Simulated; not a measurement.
# GeDyP2O8, a composed functional: a self-consistent calculation at fixed positions

Program: an electronic-structure code (development build), plane waves with its own PAW datasets. The cell is a known structure type with other elements put in, then strained and with its atoms displaced. It was generated, and needn't be a real material.

## Input

Lengths are in Å, energies in eV and positions fractional. Keys for the starting density, mixing and convergence are left out.

```yaml
crystal:
  lattice:
    - [3.887551, 2.455981, 0.007619]
    - [3.901352, -2.477644, -0.001268]
    - [0.645173, -0.015268, -7.479429]
  atoms:
    - { symbol: Ge, position: [0.986845, 0.009532, 0.003637] }
    - { symbol: Dy, position: [0.010759, 0.990204, 0.491058] }
    - { symbol: P, position: [0.394598, 0.327895, 0.793922] }
    - { symbol: P, position: [0.626422, 0.642428, 0.196021] }
    - { symbol: O, position: [0.232164, 0.225083, 0.979081] }
    - { symbol: O, position: [0.796859, 0.73522, 0.059086] }
    - { symbol: O, position: [0.312576, 0.307531, 0.611276] }
    - { symbol: O, position: [0.66312, 0.687737, 0.385877] }
    - { symbol: O, position: [0.734725, 0.228032, 0.8261] }
    - { symbol: O, position: [0.766638, 0.227674, 0.165612] }
    - { symbol: O, position: [0.276042, 0.761727, 0.178699] }
    - { symbol: O, position: [0.226802, 0.726912, 0.821179] }
kpoints:
  mp_grid: { grid: [4, 4, 3], shift: [0.0, 0.5, 0.0] }
magnetization:
  spin_polarized: false
scf:
  occupations: { method: fermi_dirac }
  lower_state_search: "off"
hamiltonian:
  pseudopotentials: { kind: paw }
  xc: { exchange: b88, correlation: lyp }
basis:
  ecutwfc: 420
```

## Result

- Free energy: -21006.8520 eV per cell, -1750.5710 eV per atom (its zero depends on the PAW datasets)
- Energy extrapolated to zero smearing: -21006.5942 eV per cell
- Valence electrons: 92
- k-points at the start of the run: 24
- Spin: not polarised

Electrons near each atom are the smooth valence density's integral over a sphere (radii in Å: Ge 1.40, Dy 1.40, P 1.39, O 0.95). The spheres may overlap, only waves up to 11 Å⁻¹ are summed, and the values aren't ionic charges.

| Atom | Electrons |
|---|---|
| Ge 1 | 15.75 |
| Dy 2 | 17.80 |
| P 3 | 9.34 |
| P 4 | 10.32 |
| O 5 | 5.90 |
| O 6 | 6.16 |
| O 7 | 5.94 |
| O 8 | 5.93 |
| O 9 | 6.10 |
| O 10 | 5.99 |
| O 11 | 6.07 |
| O 12 | 5.85 |

Long-wave Fourier components of the smooth valence density, as its integral over the cell times exp(-iG·r), in electrons:

| h k l | d, Å | Re | Im |
|---|---|---|---|
| 0 0 1 | 7.480 | 10.1 | -2.54 |
| 0 1 0 | 4.173 | 20.9 | 0.14 |
| 1 0 0 | 4.154 | 19.6 | -0.41 |
| 1 1 0 | 3.880 | 28.0 | 0.78 |
| 0 0 2 | 3.740 | 19.7 | -1.47 |
| 0 1 1 | 3.723 | 11.2 | -3.50 |
| 1 0 1 | 3.699 | 11.3 | 1.65 |
| 0 1 -1 | 3.571 | -12.9 | -0.74 |
| 1 1 1 | 3.571 | -10.9 | 0.50 |
| 1 0 -1 | 3.567 | -10.2 | 2.96 |
| 1 1 -1 | 3.330 | 11.2 | 1.35 |
| 0 1 2 | 2.855 | 18.9 | -0.91 |
| 1 0 2 | 2.840 | 21.4 | -0.62 |
| 1 1 2 | 2.815 | 7.07 | 1.68 |

This state isn't known to be the ground state.
